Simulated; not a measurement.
# Sb4S4As4, r2SCAN: a self-consistent calculation at fixed positions

Program: an electronic-structure code (development build), plane waves with its own PAW datasets. The cell is a known structure type with other elements put in, at an estimated volume, with no exact symmetry. It was generated, and needn't be a real material.

## Input

Lengths are in Å, energies in eV and positions fractional. Keys for the starting density, mixing and convergence are left out.

```yaml
crystal:
  lattice:
    - [7.43289658, -0.07748991, -0.08163014]
    - [-0.09372218, 8.9136245, -0.11709696]
    - [-0.04081507, -0.04840862, 3.68789008]
  atoms:
    - { symbol: Sb, position: [0.134836, 0.139005, 0.297338] }
    - { symbol: Sb, position: [0.858585, 0.866404, 0.721594] }
    - { symbol: Sb, position: [0.647672, 0.371615, 0.223563] }
    - { symbol: Sb, position: [0.352112, 0.648285, 0.779588] }
    - { symbol: S, position: [0.789703, 0.028517, 0.26648] }
    - { symbol: S, position: [0.20247, 0.959444, 0.75267] }
    - { symbol: S, position: [0.29831, 0.450992, 0.222172] }
    - { symbol: S, position: [0.708685, 0.531091, 0.745679] }
    - { symbol: As, position: [0.468597, 0.824483, 0.254038] }
    - { symbol: As, position: [0.515043, 0.175751, 0.748974] }
    - { symbol: As, position: [0.97402, 0.679122, 0.248989] }
    - { symbol: As, position: [0.009172, 0.319085, 0.723539] }
kpoints:
  mp_grid: { grid: [3, 2, 5], shift: [0.0, 0.0, 0.0] }
magnetization:
  spin_polarized: false
scf:
  occupations: { method: methfessel_paxton, width: 0.174 }
  lower_state_search: "off"
hamiltonian:
  pseudopotentials: { kind: paw }
  xc: r2scan
basis:
  ecutwfc: 500
```

## Result

- Free energy: -49070.0219 eV per cell, -4089.1685 eV per atom (its zero depends on the PAW datasets)
- Energy extrapolated to zero smearing: -49070.0185 eV per cell
- Valence electrons: 144
- k-points at the start of the run: 16
- Spin: not polarised

Electrons near each atom are the smooth valence density's integral over a sphere (radii in Å: Sb 1.40, S 1.32, As 1.40). The spheres may overlap, only waves up to 11 Å⁻¹ are summed, and the values aren't ionic charges.

| Atom | Electrons |
|---|---|
| Sb 1 | 13.23 |
| Sb 2 | 13.29 |
| Sb 3 | 13.25 |
| Sb 4 | 13.17 |
| S 5 | 5.49 |
| S 6 | 5.43 |
| S 7 | 5.35 |
| S 8 | 5.51 |
| As 9 | 14.06 |
| As 10 | 13.90 |
| As 11 | 13.96 |
| As 12 | 14.02 |

Long-wave Fourier components of the smooth valence density, as its integral over the cell times exp(-iG·r), in electrons:

| h k l | d, Å | Re | Im |
|---|---|---|---|
| 0 1 0 | 8.910 | 1.09 | 0.53 |
| 1 0 0 | 7.430 | 1.32 | 0.50 |
| 1 -1 0 | 5.767 | 1.06 | -0.97 |
| 1 1 0 | 5.647 | 3.70 | -2.47 |
| 0 2 0 | 4.455 | -22.7 | 1.79 |
| 1 -2 0 | 3.857 | 20.5 | 3.69 |
| 1 2 0 | 3.785 | -22.1 | 2.57 |
| 2 0 0 | 3.715 | 22.7 | 4.40 |
| 0 0 1 | 3.686 | -3.20 | 0.14 |
| 2 -1 0 | 3.455 | 38.9 | 2.44 |
| 0 1 -1 | 3.439 | -12.5 | 1.27 |
| 2 1 0 | 3.403 | -35.2 | -1.16 |
| 0 1 1 | 3.375 | 1.94 | 3.84 |
| 1 0 -1 | 3.332 | -6.67 | -0.17 |

This state isn't known to be the ground state.
